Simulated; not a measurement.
# Pr2Tl2, PBE: a self-consistent calculation at fixed positions

Program: an electronic-structure code (development build), plane waves with its own PAW datasets. The cell is disordered. It was generated, and needn't be a real material.

## Input

Lengths are in Å, energies in eV and positions fractional. Keys for the starting density, mixing and convergence are left out.

```yaml
crystal:
  lattice:
    - [4.665629, -0.015773, -0.783016]
    - [0.0488, 5.929902, -0.309579]
    - [-0.23696, -0.914645, 4.532419]
  atoms:
    - { symbol: Pr, position: [0.315501, 0.484915, 0.008933] }
    - { symbol: Tl, position: [0.498807, 0.980625, 0.993539] }
    - { symbol: Tl, position: [0.721479, 0.300492, 0.551079] }
    - { symbol: Pr, position: [0.906443, 0.796552, 0.53774] }
kpoints:
  mp_grid: { grid: [4, 3, 4], shift: [0.5, 0.5, 0.5] }
magnetization:
  spin_polarized: false
scf:
  occupations: { method: fermi_dirac, width: 0.0149 }
  lower_state_search: "off"
hamiltonian:
  pseudopotentials: { kind: paw }
  xc: pbe
basis:
  ecutwfc: 420
```

## Result

- Free energy: -36755.3105 eV per cell, -9188.8276 eV per atom (its zero depends on the PAW datasets)
- Energy extrapolated to zero smearing: -36755.2949 eV per cell
- Valence electrons: 52
- k-points at the start of the run: 24
- Spin: not polarised

Electrons near each atom are the smooth valence density's integral over a sphere (radii in Å: Pr 1.40, Tl 1.40). The spheres may overlap, only waves up to 11 Å⁻¹ are summed, and the values aren't ionic charges.

| Atom | Electrons |
|---|---|
| Pr 1 | 10.48 |
| Tl 2 | 11.49 |
| Tl 3 | 11.49 |
| Pr 4 | 10.48 |

Long-wave Fourier components of the smooth valence density, as its integral over the cell times exp(-iG·r), in electrons:

| h k l | d, Å | Re | Im |
|---|---|---|---|
| 0 1 0 | 5.747 | 0.26 | -0.29 |
| 1 0 0 | 4.620 | -7.76 | 6.40 |
| 0 0 1 | 4.379 | 0.71 | 4.94 |
| 0 1 -1 | 4.002 | 0.82 | 0.80 |
| 1 -1 0 | 3.676 | -6.63 | -1.32 |
| 1 0 -1 | 3.587 | -11.4 | -18.5 |
| 1 1 0 | 3.530 | 0.13 | 10.7 |
| 1 1 -1 | 3.313 | -10.2 | -1.39 |
| 0 1 1 | 3.125 | 2.55 | 1.65 |
| 1 0 1 | 2.883 | -14.8 | -13.3 |
| 0 2 0 | 2.873 | 1.85 | 9.30 |
| 1 -1 -1 | 2.830 | -4.34 | 12.6 |
| 1 -1 1 | 2.801 | -0.41 | 9.75 |
| 0 2 -1 | 2.739 | 21.1 | -1.13 |

This state isn't known to be the ground state.
